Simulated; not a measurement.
# SbPb3, r2SCAN: a self-consistent calculation at fixed positions

Program: an electronic-structure code (development build), plane waves with its own PAW datasets. The cell is a known structure type with other elements put in, at an estimated volume. It was generated, and needn't be a real material.

## Input

Lengths are in Å, energies in eV and positions fractional. Keys for the starting density, mixing and convergence are left out.

```yaml
crystal:
  lattice:
    - [4.769649, 0.0, 0.0]
    - [0.0, 4.769649, 0.0]
    - [0.0, 0.0, 4.769649]
  atoms:
    - { symbol: Sb, position: [0.0, 0.0, 0.0] }
    - { symbol: Pb, position: [0.0, 0.5, 0.5] }
    - { symbol: Pb, position: [0.5, 0.0, 0.5] }
    - { symbol: Pb, position: [0.5, 0.5, 0.0] }
kpoints:
  mp_grid: { grid: [4, 4, 4], shift: [0.0, 0.0, 0.0] }
magnetization:
  spin_polarized: false
scf:
  occupations: { method: fermi_dirac }
  lower_state_search: "off"
hamiltonian:
  pseudopotentials: { kind: paw }
  xc: r2scan
basis:
  ecutwfc: 500
```

## Result

- Free energy: -42261.1437 eV per cell, -10565.2859 eV per atom (its zero depends on the PAW datasets)
- Energy extrapolated to zero smearing: -42261.0940 eV per cell
- Valence electrons: 57
- k-points at the start of the run: 10
- Spin: not polarised

Electrons near each atom are the smooth valence density's integral over a sphere (radii in Å: Sb 1.40, Pb 1.40). The spheres may overlap, only waves up to 11 Å⁻¹ are summed, and the values aren't ionic charges.

| Atom | Electrons |
|---|---|
| Sb 1 | 13.07 |
| Pb 2 | 12.01 |
| Pb 3 | 12.01 |
| Pb 4 | 12.01 |

Long-wave Fourier components of the smooth valence density, as its integral over the cell times exp(-iG·r), in electrons:

| h k l | d, Å | Re | Im |
|---|---|---|---|
| 0 0 1 | 4.770 | 1.25 | 0.00 |
| 0 1 0 | 4.770 | 1.25 | 0.00 |
| 1 0 0 | 4.770 | 1.25 | 0.00 |
| 0 1 1 | 3.373 | 1.40 | 0.00 |
| 0 1 -1 | 3.373 | 1.40 | 0.00 |
| 1 0 1 | 3.373 | 1.40 | 0.00 |
| 1 0 -1 | 3.373 | 1.40 | 0.00 |
| 1 1 0 | 3.373 | 1.40 | 0.00 |
| 1 -1 0 | 3.373 | 1.40 | 0.00 |
| 1 1 1 | 2.754 | 28.6 | 0.00 |
| 1 1 -1 | 2.754 | 28.6 | 0.00 |
| 1 -1 1 | 2.754 | 28.6 | 0.00 |
| 1 -1 -1 | 2.754 | 28.6 | 0.00 |
| 0 0 2 | 2.385 | 24.0 | 0.00 |

This state isn't known to be the ground state.
